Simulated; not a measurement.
# K4P4Na2In2, a composed functional: a self-consistent calculation at fixed positions

Program: an electronic-structure code (development build), plane waves with its own PAW datasets. The cell is disordered. It was generated, and needn't be a real material.

## Input

Lengths are in Å, energies in eV and positions fractional. Keys for the starting density, mixing and convergence are left out.

```yaml
crystal:
  lattice:
    - [7.678136, -1.348465, 0.544154]
    - [0.256319, 6.895916, 1.721523]
    - [-0.055485, -0.85564, 6.16871]
  atoms:
    - { symbol: K, position: [0.420934, 0.238961, 0.848514] }
    - { symbol: K, position: [0.375987, 0.827164, 0.58452] }
    - { symbol: K, position: [0.755738, 0.591676, 0.567252] }
    - { symbol: K, position: [0.288624, 0.409011, 0.338727] }
    - { symbol: P, position: [0.01029, 0.909985, 0.651219] }
    - { symbol: P, position: [0.554308, 0.758461, 0.103851] }
    - { symbol: P, position: [0.601197, 0.073704, 0.222054] }
    - { symbol: P, position: [0.135713, 0.01604, 0.288138] }
    - { symbol: Na, position: [0.744109, 0.449, 0.089137] }
    - { symbol: Na, position: [0.093867, 0.722357, 0.03458] }
    - { symbol: In, position: [0.866913, 0.183975, 0.436377] }
    - { symbol: In, position: [0.905814, 0.127458, 0.929985] }
kpoints:
  mp_grid: { grid: [3, 3, 3], shift: [0.5, 0.0, 0.0] }
magnetization:
  spin_polarized: false
scf:
  occupations: { method: fermi_dirac, width: 0.0975 }
  lower_state_search: "off"
hamiltonian:
  pseudopotentials: { kind: paw }
  xc:
    exchange: { pbe: { weight: 1.0, kappa: 0.587, mu: 0.2353 } }
    correlation: pbesol
basis:
  ecutwfc: 420
```

## Result

- Free energy: -23404.6825 eV per cell, -1950.3902 eV per atom (its zero depends on the PAW datasets)
- Energy extrapolated to zero smearing: -23404.6324 eV per cell
- Valence electrons: 100
- k-points at the start of the run: 14
- Spin: not polarised

Electrons near each atom are the smooth valence density's integral over a sphere (radii in Å: K 1.40, P 1.39, Na 1.40, In 1.40). The spheres may overlap, only waves up to 11 Å⁻¹ are summed, and the values aren't ionic charges.

| Atom | Electrons |
|---|---|
| K 1 | 7.85 |
| K 2 | 7.91 |
| K 3 | 7.88 |
| K 4 | 7.89 |
| P 5 | 4.49 |
| P 6 | 4.25 |
| P 7 | 4.39 |
| P 8 | 4.38 |
| Na 9 | 8.40 |
| Na 10 | 8.30 |
| In 11 | 11.56 |
| In 12 | 11.44 |

Long-wave Fourier components of the smooth valence density, as its integral over the cell times exp(-iG·r), in electrons:

| h k l | d, Å | Re | Im |
|---|---|---|---|
| 1 0 0 | 7.726 | 9.69 | 10.4 |
| 0 1 0 | 7.016 | 6.35 | -9.86 |
| 0 0 1 | 6.163 | 2.36 | -6.25 |
| 1 -1 0 | 5.551 | -2.09 | 1.00 |
| 1 0 1 | 5.064 | 3.61 | 1.59 |
| 0 1 1 | 4.925 | -4.70 | 4.25 |
| 1 1 0 | 4.898 | 19.9 | -7.14 |
| 1 0 -1 | 4.604 | 2.47 | 2.60 |
| 0 1 -1 | 4.383 | 2.55 | -7.61 |
| 1 -1 -1 | 4.172 | -7.80 | -12.2 |
| 1 1 1 | 4.134 | 3.79 | 8.78 |
| 1 -1 1 | 4.079 | 3.59 | -6.12 |
| 2 0 0 | 3.863 | -4.65 | 17.2 |
| 1 1 -1 | 3.592 | 2.53 | 10.0 |

This state isn't known to be the ground state.
